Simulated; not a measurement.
# S4O4C4Ca2, a composed functional: a self-consistent calculation at fixed positions

Program: an electronic-structure code (development build), plane waves with its own PAW datasets. The cell is a known structure type with other elements put in, then strained and with its atoms displaced. It was generated, and needn't be a real material.

## Input

Lengths are in Å, energies in eV and positions fractional. Keys for the starting density, mixing and convergence are left out.

```yaml
crystal:
  lattice:
    - [4.818522, 3.213614, 0.004376]
    - [4.808704, -3.198917, -0.004403]
    - [0.112792, -0.010583, -7.840112]
  atoms:
    - { symbol: S, position: [0.733727, 0.860468, 0.323567] }
    - { symbol: S, position: [0.145762, 0.258442, 0.175067] }
    - { symbol: S, position: [0.262424, 0.140884, 0.674403] }
    - { symbol: S, position: [0.849965, 0.741376, 0.822308] }
    - { symbol: O, position: [0.776683, 0.337339, 0.546605] }
    - { symbol: O, position: [0.65778, 0.228112, 0.950647] }
    - { symbol: O, position: [0.233322, 0.654407, 0.451057] }
    - { symbol: O, position: [0.341802, 0.768564, 0.051887] }
    - { symbol: C, position: [0.975514, 0.256131, 0.604237] }
    - { symbol: C, position: [0.748789, 0.022032, 0.89669] }
    - { symbol: C, position: [0.025959, 0.742269, 0.400004] }
    - { symbol: C, position: [0.2569, 0.975725, 0.097665] }
    - { symbol: Ca, position: [0.586653, 0.416835, 0.250862] }
    - { symbol: Ca, position: [0.404853, 0.594707, 0.750421] }
kpoints:
  mp_grid: { grid: [4, 4, 3], shift: [0.5, 0.5, 0.5] }
magnetization:
  spin_polarized: false
scf:
  occupations: { method: fermi_dirac, width: 0.0426 }
  lower_state_search: "off"
hamiltonian:
  pseudopotentials: { kind: paw }
  xc: { exchange: rpw86, correlation: none }
basis:
  ecutwfc: 420
```

## Result

- Free energy: -10479.4089 eV per cell, -748.5292 eV per atom (its zero depends on the PAW datasets)
- Energy extrapolated to zero smearing: -10479.3790 eV per cell
- Valence electrons: 84
- k-points at the start of the run: 24
- Spin: not polarised

Electrons near each atom are the smooth valence density's integral over a sphere (radii in Å: S 1.32, O 0.95, C 1.06, Ca 1.40). The spheres may overlap, only waves up to 11 Å⁻¹ are summed, and the values aren't ionic charges.

| Atom | Electrons |
|---|---|
| S 1 | 5.57 |
| S 2 | 5.66 |
| S 3 | 5.66 |
| S 4 | 5.70 |
| O 5 | 6.07 |
| O 6 | 6.02 |
| O 7 | 6.03 |
| O 8 | 6.06 |
| C 9 | 5.13 |
| C 10 | 5.04 |
| C 11 | 4.95 |
| C 12 | 5.09 |
| Ca 13 | 8.39 |
| Ca 14 | 8.38 |

Long-wave Fourier components of the smooth valence density, as its integral over the cell times exp(-iG·r), in electrons:

| h k l | d, Å | Re | Im |
|---|---|---|---|
| 0 0 1 | 7.840 | -0.09 | 0.01 |
| 1 0 0 | 5.344 | -6.70 | -0.35 |
| 0 1 0 | 5.329 | -6.29 | 0.36 |
| 1 1 0 | 4.813 | 18.2 | -0.23 |
| 0 1 1 | 4.428 | 9.39 | 0.60 |
| 1 0 1 | 4.428 | -9.42 | 0.52 |
| 1 0 -1 | 4.404 | -8.31 | -0.48 |
| 0 1 -1 | 4.386 | 8.45 | -0.34 |
| 1 1 1 | 4.128 | -0.13 | -0.10 |
| 1 1 -1 | 4.076 | 0.19 | 0.14 |
| 0 0 2 | 3.920 | -2.50 | 0.03 |
| 1 -1 0 | 3.206 | -4.17 | 1.03 |
| 0 1 2 | 3.173 | -4.81 | -0.77 |
| 1 0 2 | 3.170 | -5.17 | -0.21 |

This state isn't known to be the ground state.
